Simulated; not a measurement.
# LiCs2F6Ga, a composed functional: a self-consistent calculation at fixed positions

Program: an electronic-structure code (development build), plane waves with its own PAW datasets. The cell is strained, with displaced atoms. It was generated, and needn't be a real material.

## Input

Lengths are in Å, energies in eV and positions fractional. Keys for the starting density, mixing and convergence are left out.

```yaml
crystal:
  lattice:
    - [3.241399, 5.415951, -0.038685]
    - [-3.090562, 5.328865, 0.033456]
    - [-0.058715, -0.002457, 5.142341]
  atoms:
    - { symbol: Li, position: [0.019406, 0.986327, 0.508407] }
    - { symbol: Cs, position: [0.321639, 0.337879, 0.260037] }
    - { symbol: Cs, position: [0.655561, 0.668286, 0.731489] }
    - { symbol: F, position: [0.154071, 0.149985, 0.757544] }
    - { symbol: F, position: [0.741976, 0.134211, 0.756231] }
    - { symbol: F, position: [0.142452, 0.718609, 0.78034] }
    - { symbol: F, position: [0.29469, 0.84678, 0.238748] }
    - { symbol: F, position: [0.829981, 0.880951, 0.257498] }
    - { symbol: F, position: [0.863267, 0.294484, 0.214745] }
    - { symbol: Ga, position: [0.976108, 0.018988, 0.003021] }
kpoints:
  mp_grid: { grid: [3, 4, 4], shift: [0.0, 0.5, 0.5] }
magnetization:
  spin_polarized: false
scf:
  occupations: { method: fermi_dirac, width: 0.0532 }
  lower_state_search: "off"
hamiltonian:
  pseudopotentials: { kind: paw }
  xc: { exchange: { rpbe: 0.47, b88: 0.53 }, correlation: pbe }
basis:
  ecutwfc: 420
```

## Result

- Free energy: -20242.6491 eV per cell, -2024.2649 eV per atom (its zero depends on the PAW datasets)
- Energy extrapolated to zero smearing: -20242.6491 eV per cell
- Valence electrons: 76
- k-points at the start of the run: 24
- Spin: not polarised

Electrons near each atom are the smooth valence density's integral over a sphere (radii in Å: Li 1.40, Cs 1.40, F 0.96, Ga 1.40). The spheres may overlap, only waves up to 11 Å⁻¹ are summed, and the values aren't ionic charges.

| Atom | Electrons |
|---|---|
| Li 1 | 3.42 |
| Cs 2 | 6.70 |
| Cs 3 | 6.70 |
| F 4 | 6.70 |
| F 5 | 6.76 |
| F 6 | 6.71 |
| F 7 | 6.69 |
| F 8 | 6.70 |
| F 9 | 6.73 |
| Ga 10 | 12.87 |

Long-wave Fourier components of the smooth valence density, as its integral over the cell times exp(-iG·r), in electrons:

| h k l | d, Å | Re | Im |
|---|---|---|---|
| 1 0 0 | 5.520 | 20.5 | 1.28 |
| 0 1 0 | 5.388 | 20.9 | -1.18 |
| 1 1 0 | 5.371 | 20.3 | -0.89 |
| 0 0 1 | 5.141 | 10.9 | -0.06 |
| 1 0 -1 | 3.801 | 9.54 | -0.21 |
| 0 1 1 | 3.756 | 7.40 | -1.74 |
| 1 0 1 | 3.725 | 9.75 | 2.19 |
| 1 1 -1 | 3.715 | 9.40 | -1.21 |
| 1 1 1 | 3.713 | 10.6 | 0.48 |
| 0 1 -1 | 3.684 | 8.12 | -2.16 |
| 1 -1 0 | 3.164 | 8.40 | 5.78 |
| 2 1 0 | 3.154 | 8.35 | 2.88 |
| 1 2 0 | 3.080 | 8.05 | 2.05 |
| 2 0 0 | 2.760 | -8.91 | 3.63 |

This state isn't known to be the ground state.
